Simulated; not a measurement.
# Cu2S6Ta2, r2SCAN: a self-consistent calculation at fixed positions

Program: an electronic-structure code (development build), plane waves with its own PAW datasets. The cell is a known structure type with other elements put in, at an estimated volume. It was generated, and needn't be a real material.

## Input

Lengths are in Å, energies in eV and positions fractional. Keys for the starting density, mixing and convergence are left out.

```yaml
crystal:
  lattice:
    - [3.270904, 0.0, 0.0]
    - [1.635452, -6.81255, 0.0]
    - [0.0, 0.0, -7.508495]
  atoms:
    - { symbol: Cu, position: [0.998, 0.004, 0.75] }
    - { symbol: Cu, position: [0.002, 0.996, 0.25] }
    - { symbol: S, position: [0.893, 0.214, 0.015] }
    - { symbol: S, position: [0.107, 0.786, 0.515] }
    - { symbol: S, position: [0.675, 0.65, 0.836] }
    - { symbol: S, position: [0.325, 0.35, 0.336] }
    - { symbol: Ta, position: [0.2621, 0.4758, 0.012] }
    - { symbol: Ta, position: [0.7379, 0.5242, 0.512] }
    - { symbol: S, position: [0.668, 0.664, 0.186] }
    - { symbol: S, position: [0.332, 0.336, 0.686] }
kpoints:
  mp_grid: { grid: [6, 3, 3], shift: [0.0, 0.5, 0.5] }
magnetization:
  spin_polarized: false
scf:
  occupations: { method: gaussian, width: 0.0127 }
  lower_state_search: "off"
hamiltonian:
  pseudopotentials: { kind: paw }
  xc: r2scan
basis:
  ecutwfc: 500
```

## Result

- Free energy: -38592.7416 eV per cell, -3859.2742 eV per atom (its zero depends on the PAW datasets)
- Energy extrapolated to zero smearing: -38592.7416 eV per cell
- Valence electrons: 100
- k-points at the start of the run: 20
- Spin: not polarised

Electrons near each atom are the smooth valence density's integral over a sphere (radii in Å: Cu 1.40, S 1.32, Ta 1.40). The spheres may overlap, only waves up to 11 Å⁻¹ are summed, and the values aren't ionic charges.

| Atom | Electrons |
|---|---|
| Cu 1 | 18.29 |
| Cu 2 | 18.29 |
| S 3 | 5.61 |
| S 4 | 5.61 |
| S 5 | 5.61 |
| S 6 | 5.61 |
| Ta 7 | 11.51 |
| Ta 8 | 11.51 |
| S 9 | 5.55 |
| S 10 | 5.55 |

Long-wave Fourier components of the smooth valence density, as the integral over the cell of the density times exp(-iG·r), in electrons:

| h k l | d, Å | Re | Im |
|---|---|---|---|
| 0 1 0 | 6.813 | 4.83 | 0.00 |
| 0 1 1 | 5.045 | 0.66 | -4.94 |
| 0 1 -1 | 5.045 | -0.66 | -4.94 |
| 0 0 2 | 3.754 | -16.9 | -2.62 |
| 0 2 0 | 3.406 | 34.2 | 0.00 |
| 0 1 2 | 3.288 | -39.2 | 0.96 |
| 0 1 -2 | 3.288 | -39.2 | -0.96 |
| 1 0 0 | 3.180 | 27.9 | 0.00 |
| 1 1 0 | 3.180 | 27.9 | 0.00 |
| 0 2 1 | 3.102 | 1.56 | -2.97 |
| 0 2 -1 | 3.102 | -1.56 | -2.97 |
| 1 0 1 | 2.929 | -0.84 | -5.45 |
| 1 0 -1 | 2.929 | 0.84 | -5.45 |
| 1 1 1 | 2.929 | 0.84 | 5.45 |

This state isn't known to be the ground state.
